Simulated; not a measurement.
# SrFe2As2, PBE: a self-consistent calculation at fixed positions

Program: an electronic-structure code (development build), plane waves with its own PAW datasets. The cell is a known structure type with other elements put in, at an estimated volume. It was generated, and needn't be a real material.

## Input

Lengths are in Å, energies in eV and positions fractional. Keys for the starting density, mixing and convergence are left out.

```yaml
crystal:
  lattice:
    - [1.90188379, 3.29415776, 0.0]
    - [-1.90188379, 3.29415776, 0.0]
    - [0.0, -2.1961055, 8.06053823]
  atoms:
    - { symbol: Sr, position: [0.0, 0.0, 0.0] }
    - { symbol: Fe, position: [0.2086, 0.2086, 0.6258], spin: 4, spin_axis: [1.0, 0.0, 0.0] }
    - { symbol: Fe, position: [0.7914, 0.7914, 0.3742], spin: 4, spin_axis: [-0.5, 0.86602, 0.0] }
    - { symbol: As, position: [0.40736, 0.40736, 0.22208] }
    - { symbol: As, position: [0.59264, 0.59264, 0.77792] }
kpoints:
  mp_grid: { grid: [6, 6, 3], shift: [0.5, 0.5, 0.0] }
magnetization:
  noncollinear: true
  spin_orbit: false
scf:
  occupations: { method: fermi_dirac }
hamiltonian:
  pseudopotentials: { kind: paw }
  xc: pbe
basis:
  ecutwfc: 420
```

## Result

- Free energy: -22216.7527 eV per cell, -4443.3505 eV per atom (its zero depends on the PAW datasets)
- Energy extrapolated to zero smearing: -22216.6717 eV per cell
- Valence electrons: 72
- k-points at the start of the run: 33
- Spin: spinor wavefunctions
- Total spin moment of the cell: about (2.8, 4.9, 0.0) μB

Electrons near each atom are the smooth valence density's integral over a sphere (radii in Å: Sr 1.40, Fe 1.40, As 1.40). The spheres may overlap, only waves up to 11 Å⁻¹ are summed, and the values aren't ionic charges. The spin moments are the program's own, under a smooth weight round each atom that overlaps its neighbours', so an atom can show some of a neighbour's spin and they needn't add up to the total.

| Atom | Electrons | Spin moment (x, y, z), μB |
|---|---|---|
| Sr 1 | 8.33 | 0.00, 0.00, 0.00 |
| Fe 2 | 15.22 | 1.33, 2.29, 0.00 |
| Fe 3 | 15.22 | 1.31, 2.30, 0.00 |
| As 4 | 14.26 | 0.01, 0.01, 0.00 |
| As 5 | 14.26 | 0.01, 0.01, 0.00 |

Long-wave Fourier components of the smooth valence density, as its integral over the cell times exp(-iG·r), in electrons:

| h k l | d, Å | Re | Im |
|---|---|---|---|
| 0 0 1 | 8.060 | -7.63 | 0.00 |
| 0 0 2 | 4.030 | -16.3 | 0.00 |
| 0 1 0 | 3.264 | -6.55 | 0.00 |
| 1 0 0 | 3.264 | -6.55 | 0.00 |
| 1 1 -1 | 3.264 | -6.56 | 0.00 |
| 0 1 -1 | 3.178 | -7.09 | 0.00 |
| 1 0 -1 | 3.178 | -7.09 | 0.00 |
| 1 1 0 | 3.178 | -7.09 | 0.00 |
| 0 1 1 | 2.893 | 2.17 | 0.00 |
| 1 0 1 | 2.893 | 2.17 | 0.00 |
| 1 1 -2 | 2.893 | 2.17 | 0.00 |
| 0 1 -2 | 2.723 | 43.0 | 0.00 |
| 1 0 -2 | 2.723 | 43.0 | 0.00 |
| 1 1 1 | 2.723 | 43.0 | 0.00 |

This state isn't known to be the ground state.
